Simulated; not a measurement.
# Ru4Sn2S10, a composed functional: a self-consistent calculation at fixed positions

Program: an electronic-structure code (development build), plane waves with its own PAW datasets. The cell is a known structure type with other elements put in, then strained and with its atoms displaced. It was generated, and needn't be a real material.

## Input

Lengths are in Å, energies in eV and positions fractional. Keys for the starting density, mixing and convergence are left out.

```yaml
crystal:
  lattice:
    - [7.248587, -0.064374, 0.021512]
    - [-0.092915, 10.505219, -0.041008]
    - [0.01087, -0.014356, 3.677514]
  atoms:
    - { symbol: Ru, position: [0.4439, 0.171023, 0.518287] }
    - { symbol: Ru, position: [0.557509, 0.824058, 0.520277] }
    - { symbol: Ru, position: [0.929911, 0.336996, 0.522039] }
    - { symbol: Ru, position: [0.085365, 0.676376, 0.486409] }
    - { symbol: Sn, position: [0.009052, 0.021367, 0.011032] }
    - { symbol: Sn, position: [0.506422, 0.506359, 0.014646] }
    - { symbol: S, position: [0.793334, 0.082433, 0.514491] }
    - { symbol: S, position: [0.224496, 0.924496, 0.508718] }
    - { symbol: S, position: [0.328916, 0.403253, 0.469345] }
    - { symbol: S, position: [0.695196, 0.578348, 0.559568] }
    - { symbol: S, position: [0.167296, 0.191827, 0.019192] }
    - { symbol: S, position: [0.869954, 0.804946, 0.034791] }
    - { symbol: S, position: [0.644481, 0.316684, 0.0556] }
    - { symbol: S, position: [0.324871, 0.679446, 0.979746] }
    - { symbol: S, position: [0.501918, 0.012803, 0.992634] }
    - { symbol: S, position: [0.996604, 0.483955, 0.992431] }
kpoints:
  mp_grid: { grid: [3, 2, 5], shift: [0.5, 0.5, 0.0] }
magnetization:
  spin_polarized: false
scf:
  occupations: { method: fermi_dirac }
  lower_state_search: "off"
hamiltonian:
  pseudopotentials: { kind: paw }
  xc:
    exchange: { pbe: { weight: 1.0, kappa: 0.876, mu: 0.1836 } }
    correlation: { pbe: { weight: 1.0, beta: 0.0378 } }
basis:
  ecutwfc: 420
```

## Result

- Free energy: -44466.3755 eV per cell, -2779.1485 eV per atom (its zero depends on the PAW datasets)
- Energy extrapolated to zero smearing: -44466.1079 eV per cell
- Valence electrons: 152
- k-points at the start of the run: 15
- Spin: not polarised

Electrons near each atom are the smooth valence density's integral over a sphere (radii in Å: Ru 1.40, Sn 1.40, S 1.32). The spheres may overlap, only waves up to 11 Å⁻¹ are summed, and the values aren't ionic charges.

| Atom | Electrons |
|---|---|
| Ru 1 | 14.85 |
| Ru 2 | 14.64 |
| Ru 3 | 14.80 |
| Ru 4 | 14.75 |
| Sn 5 | 12.70 |
| Sn 6 | 12.90 |
| S 7 | 5.33 |
| S 8 | 5.26 |
| S 9 | 5.39 |
| S 10 | 5.43 |
| S 11 | 5.51 |
| S 12 | 5.20 |
| S 13 | 5.39 |
| S 14 | 5.42 |
| S 15 | 5.24 |
| S 16 | 5.27 |

Long-wave Fourier components of the smooth valence density, as its integral over the cell times exp(-iG·r), in electrons:

| h k l | d, Å | Re | Im |
|---|---|---|---|
| 0 1 0 | 10.504 | -1.20 | -2.18 |
| 1 0 0 | 7.248 | -3.00 | -2.20 |
| 1 -1 0 | 6.015 | -3.45 | -1.44 |
| 1 1 0 | 5.917 | 2.01 | -2.37 |
| 0 2 0 | 5.252 | -2.04 | -2.96 |
| 1 -2 0 | 4.289 | 13.2 | 1.74 |
| 1 2 0 | 4.217 | -13.0 | 2.39 |
| 0 0 1 | 3.677 | -19.0 | 1.34 |
| 2 0 0 | 3.624 | 39.1 | -1.87 |
| 0 3 0 | 3.501 | 0.88 | -7.92 |
| 0 1 -1 | 3.479 | -0.35 | -2.30 |
| 0 1 1 | 3.462 | -0.29 | -0.68 |
| 2 -1 0 | 3.445 | -20.4 | 2.45 |
| 2 1 0 | 3.407 | 21.4 | -2.58 |

This state isn't known to be the ground state.
